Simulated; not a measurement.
# Ni2Na2F6, PBE: a self-consistent calculation at fixed positions

Program: an electronic-structure code (development build), plane waves with its own PAW datasets. The cell is strained, with displaced atoms. It was generated, and needn't be a real material.

## Input

Lengths are in Å, energies in eV and positions fractional. Keys for the starting density, mixing and convergence are left out.

```yaml
crystal:
  lattice:
    - [3.020782, -0.010512, 0.016917]
    - [1.527834, -5.027965, -0.009407]
    - [-0.04129, -0.026279, -7.362593]
  atoms:
    - { symbol: Ni, position: [0.944045, 0.012984, 0.011856] }
    - { symbol: Ni, position: [0.978457, 7.8e-05, 0.496304] }
    - { symbol: Na, position: [0.382498, 0.466637, 0.728793] }
    - { symbol: Na, position: [0.715459, 0.537833, 0.227449] }
    - { symbol: F, position: [0.903342, 0.144877, 0.731955] }
    - { symbol: F, position: [0.063884, 0.852615, 0.237257] }
    - { symbol: F, position: [0.631162, 0.733453, 0.948386] }
    - { symbol: F, position: [0.369424, 0.227408, 0.441017] }
    - { symbol: F, position: [0.401168, 0.243645, 0.06589] }
    - { symbol: F, position: [0.631261, 0.719689, 0.568798] }
kpoints:
  mp_grid: { grid: [6, 4, 3], shift: [0.0, 0.0, 0.5] }
magnetization:
  spin_polarized: false
scf:
  occupations: { method: fermi_dirac }
  lower_state_search: "off"
hamiltonian:
  pseudopotentials: { kind: paw }
  xc: pbe
basis:
  ecutwfc: 420
```

## Result

- Free energy: -19504.1834 eV per cell, -1950.4183 eV per atom (its zero depends on the PAW datasets)
- Energy extrapolated to zero smearing: -19504.0076 eV per cell
- Valence electrons: 96
- k-points at the start of the run: 38
- Spin: not polarised

Electrons near each atom are the smooth valence density's integral over a sphere (radii in Å: Ni 1.38, Na 1.40, F 0.96). The spheres may overlap, only waves up to 11 Å⁻¹ are summed, and the values aren't ionic charges.

| Atom | Electrons |
|---|---|
| Ni 1 | 18.08 |
| Ni 2 | 17.88 |
| Na 3 | 8.69 |
| Na 4 | 8.45 |
| F 5 | 6.74 |
| F 6 | 6.76 |
| F 7 | 6.70 |
| F 8 | 6.72 |
| F 9 | 6.75 |
| F 10 | 6.70 |

Long-wave Fourier components of the smooth valence density, as the integral over the cell of the density times exp(-iG·r), in electrons:

| h k l | d, Å | Re | Im |
|---|---|---|---|
| 0 0 1 | 7.362 | -0.04 | -1.78 |
| 0 1 0 | 5.022 | 23.7 | -1.04 |
| 0 1 1 | 4.163 | 3.35 | -2.03 |
| 0 1 -1 | 4.135 | -4.15 | 3.15 |
| 0 0 2 | 3.681 | 20.6 | -9.03 |
| 0 1 2 | 2.979 | 32.2 | 0.51 |
| 0 1 -2 | 2.959 | 32.0 | -2.91 |
| 1 1 0 | 2.898 | 24.9 | 4.08 |
| 1 0 0 | 2.887 | 13.2 | 10.2 |
| 1 1 -1 | 2.705 | 0.84 | -1.94 |
| 1 0 -1 | 2.700 | -1.53 | 9.22 |
| 1 1 1 | 2.689 | -1.85 | 5.04 |
| 1 0 1 | 2.676 | -0.58 | -0.11 |
| 0 2 0 | 2.511 | 14.0 | -7.02 |

This state isn't known to be the ground state. Spin polarisation was switched off, and a magnetic state may lie much lower.
